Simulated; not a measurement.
# Bi4Eu4Ag4, PBE: a self-consistent calculation at fixed positions

Program: an electronic-structure code (development build), plane waves with its own PAW datasets. The cell is a known structure type with other elements put in, at an estimated volume. It was generated, and needn't be a real material.

## Input

Lengths are in Å, energies in eV and positions fractional. Keys for the starting density, mixing and convergence are left out.

```yaml
crystal:
  lattice:
    - [0.0, 8.50034381, 0.0]
    - [4.90767565, 0.0, 0.0]
    - [0.0, 0.0, 8.54895589]
  atoms:
    - { symbol: Bi, position: [0.33335, 0.99995, 0.25] }
    - { symbol: Bi, position: [0.83335, 0.49995, 0.25] }
    - { symbol: Bi, position: [0.16665, 0.49995, 0.75] }
    - { symbol: Bi, position: [0.66665, 0.99995, 0.75] }
    - { symbol: Eu, position: [0.0, 0.0, 0.0], spin: 7.0 }
    - { symbol: Eu, position: [0.5, 0.5, 0.0], spin: 7.0 }
    - { symbol: Eu, position: [0.0, 0.0, 0.5], spin: 7.0 }
    - { symbol: Eu, position: [0.5, 0.5, 0.5], spin: 7.0 }
    - { symbol: Ag, position: [0.33335, 0.99995, 0.75] }
    - { symbol: Ag, position: [0.83335, 0.49995, 0.75] }
    - { symbol: Ag, position: [0.16665, 0.49995, 0.25] }
    - { symbol: Ag, position: [0.66665, 0.99995, 0.25] }
kpoints:
  mp_grid: { grid: [2, 4, 2], shift: [0.5, 0.5, 0.5] }
magnetization:
  spin_polarized: true
scf:
  occupations: { method: fermi_dirac }
hamiltonian:
  pseudopotentials: { kind: paw }
  xc: pbe
basis:
  ecutwfc: 420
```

## Result

- Free energy: -115021.5199 eV per cell, -9585.1267 eV per atom (its zero depends on the PAW datasets)
- Energy extrapolated to zero smearing: -115021.4225 eV per cell
- Valence electrons: 204
- k-points at the start of the run: 2
- Spin: collinear

Electrons near each atom are the smooth valence density's integral over a sphere (radii in Å: Bi 1.40, Eu 1.40, Ag 1.40). The spheres may overlap, only waves up to 11 Å⁻¹ are summed, and the values aren't ionic charges. The spin moments are the program's own, from other spheres that don't overlap.

| Atom | Electrons | Spin moment, μB |
|---|---|---|
| Bi 1 | 12.97 | -0.03 |
| Bi 2 | 12.97 | -0.03 |
| Bi 3 | 12.97 | -0.03 |
| Bi 4 | 12.97 | -0.03 |
| Eu 5 | 14.75 | 6.89 |
| Eu 6 | 14.75 | 6.89 |
| Eu 7 | 14.75 | 6.89 |
| Eu 8 | 14.75 | 6.89 |
| Ag 9 | 18.08 | 0.00 |
| Ag 10 | 18.08 | 0.00 |
| Ag 11 | 18.08 | 0.00 |
| Ag 12 | 18.08 | 0.00 |

Long-wave Fourier components of the smooth valence density, as its integral over the cell times exp(-iG·r), in electrons:

| h k l | d, Å | Re | Im |
|---|---|---|---|
| 0 0 2 | 4.274 | -54.6 | 0.00 |
| 2 0 0 | 4.250 | -2.70 | 0.00 |
| 1 1 0 | 4.250 | -2.70 | -0.02 |
| 1 -1 0 | 4.250 | -2.70 | 0.02 |
| 2 0 1 | 3.806 | -16.3 | 0.00 |
| 2 0 -1 | 3.806 | 16.3 | 0.00 |
| 1 1 1 | 3.806 | 16.3 | 0.01 |
| 1 1 -1 | 3.806 | -16.3 | -0.01 |
| 1 -1 1 | 3.806 | 16.3 | -0.01 |
| 1 -1 -1 | 3.806 | -16.3 | 0.01 |
| 2 0 2 | 3.014 | 80.2 | 0.00 |
| 2 0 -2 | 3.014 | 80.2 | 0.00 |
| 1 1 2 | 3.014 | 80.2 | 0.01 |
| 1 1 -2 | 3.014 | 80.2 | 0.01 |

This state isn't known to be the ground state.
